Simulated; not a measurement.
# Ni5Sm, r2SCAN: a self-consistent calculation at fixed positions

Program: an electronic-structure code (development build), plane waves with its own PAW datasets. The cell is strained, with displaced atoms. It was generated, and needn't be a real material.

## Input

Lengths are in Å, energies in eV and positions fractional. Keys for the starting density, mixing and convergence are left out.

```yaml
crystal:
  lattice:
    - [4.915643, -0.045701, -0.01607]
    - [-2.4974, 4.30351, 0.020013]
    - [-0.012929, 0.011128, 3.978282]
  atoms:
    - { symbol: Ni, position: [0.30501, 0.6237, 0.986725] }
    - { symbol: Ni, position: [0.679307, 0.312257, 0.947166] }
    - { symbol: Sm, position: [0.930304, 0.977186, 0.953756] }
    - { symbol: Ni, position: [0.5382, 0.114295, 0.512686] }
    - { symbol: Ni, position: [0.51721, 0.482094, 0.475227] }
    - { symbol: Ni, position: [0.954096, 0.452652, 0.522409] }
kpoints:
  mp_grid: { grid: [4, 4, 5], shift: [0.5, 0.5, 0.5] }
magnetization:
  spin_polarized: false
scf:
  occupations: { method: fermi_dirac, width: 0.0161 }
  lower_state_search: standard
hamiltonian:
  pseudopotentials: { kind: paw }
  xc: r2scan
basis:
  ecutwfc: 500
```

## Result

- Free energy: -37475.5283 eV per cell, -6245.9214 eV per atom (its zero depends on the PAW datasets)
- Energy extrapolated to zero smearing: -37475.5206 eV per cell
- Valence electrons: 106
- k-points at the start of the run: 40
- Spin: not polarised

Electrons near each atom are the smooth valence density's integral over a sphere (radii in Å: Ni 1.38, Sm 1.40). The spheres may overlap, only waves up to 11 Å⁻¹ are summed, and the values aren't ionic charges.

| Atom | Electrons |
|---|---|
| Ni 1 | 17.69 |
| Ni 2 | 18.70 |
| Sm 3 | 13.84 |
| Ni 4 | 19.37 |
| Ni 5 | 18.48 |
| Ni 6 | 18.79 |

Long-wave Fourier components of the smooth valence density, as its integral over the cell times exp(-iG·r), in electrons:

| h k l | d, Å | Re | Im |
|---|---|---|---|
| 1 -1 0 | 4.297 | -20.2 | -4.47 |
| 0 1 0 | 4.280 | -24.4 | -18.4 |
| 1 0 0 | 4.229 | -17.3 | 14.0 |
| 0 0 1 | 3.978 | -5.19 | 10.4 |
| 1 -1 -1 | 2.931 | 4.29 | 20.1 |
| 0 1 1 | 2.922 | 13.4 | 14.0 |
| 1 -1 1 | 2.907 | 7.34 | 8.08 |
| 0 1 -1 | 2.906 | 5.44 | 12.0 |
| 1 0 -1 | 2.902 | 15.2 | -8.89 |
| 1 0 1 | 2.893 | 6.18 | -3.40 |
| 1 -2 0 | 2.488 | 25.5 | -18.6 |
| 2 -1 0 | 2.458 | 17.5 | 5.56 |
| 1 1 0 | 2.448 | 23.9 | 13.0 |
| 2 -2 0 | 2.148 | 23.9 | 9.84 |

This state isn't known to be the ground state.
